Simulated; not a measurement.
# Mg4Ge2, a composed functional: a self-consistent calculation at fixed positions

Program: an electronic-structure code (development build), plane waves with its own PAW datasets. The cell is a crystal's, with a point defect. It was generated, and needn't be a real material.

## Input

Lengths are in Å, energies in eV and positions fractional. Keys for the starting density, mixing and convergence are left out.

```yaml
crystal:
  lattice:
    - [-3.131968, 6.28358, 3.135393]
    - [3.159513, 0.007135, 3.148669]
    - [3.155861, 3.148343, 0.010787]
  atoms:
    - { symbol: Mg, position: [0.99849, 0.90839, 0.028118] }
    - { symbol: Ge, position: [0.460543, 0.464987, 0.031129] }
    - { symbol: Mg, position: [0.092181, 0.374566, 0.283041] }
    - { symbol: Ge, position: [0.637676, 0.849358, 0.243136] }
    - { symbol: Mg, position: [0.389226, 0.134439, 0.78923] }
    - { symbol: Mg, position: [0.888713, 0.654306, 0.731202] }
kpoints:
  mp_grid: { grid: [3, 5, 5], shift: [0.5, 0.5, 0.0] }
magnetization:
  spin_polarized: false
scf:
  occupations: { method: cold, width: 0.1034 }
  lower_state_search: "off"
hamiltonian:
  pseudopotentials: { kind: paw }
  xc: { exchange: { slater: 0.86, b88: 0.14 }, correlation: lda }
basis:
  ecutwfc: 420
```

## Result

- Free energy: -16090.7799 eV per cell, -2681.7967 eV per atom (its zero depends on the PAW datasets)
- Energy extrapolated to zero smearing: -16090.7795 eV per cell
- Valence electrons: 68
- k-points at the start of the run: 38
- Spin: not polarised

Electrons near each atom are the smooth valence density's integral over a sphere (radii in Å: Mg 1.40, Ge 1.40). The spheres may overlap, only waves up to 11 Å⁻¹ are summed, and the values aren't ionic charges.

| Atom | Electrons |
|---|---|
| Mg 1 | 9.38 |
| Ge 2 | 12.98 |
| Mg 3 | 9.15 |
| Ge 4 | 12.74 |
| Mg 5 | 9.06 |
| Mg 6 | 9.09 |

Long-wave Fourier components of the smooth valence density, as its integral over the cell times exp(-iG·r), in electrons:

| h k l | d, Å | Re | Im |
|---|---|---|---|
| 1 0 0 | 7.244 | -4.01 | 1.73 |
| 0 1 1 | 3.808 | 2.17 | 1.81 |
| 0 1 0 | 3.792 | -2.49 | 5.83 |
| 1 0 1 | 3.791 | -3.05 | -1.70 |
| 1 1 1 | 3.643 | 11.9 | 9.67 |
| 1 -1 0 | 3.632 | 18.7 | -1.28 |
| 0 0 1 | 3.627 | 17.9 | -6.59 |
| 2 0 0 | 3.622 | 21.2 | 2.84 |
| 1 -1 -1 | 3.151 | -14.0 | -2.08 |
| 2 0 1 | 3.143 | -14.0 | 4.91 |
| 1 1 0 | 3.140 | -16.1 | 9.28 |
| 2 1 1 | 2.889 | -2.89 | -2.35 |
| 2 -1 0 | 2.885 | -8.49 | -3.46 |
| 1 0 -1 | 2.880 | -8.49 | -3.83 |

This state isn't known to be the ground state.
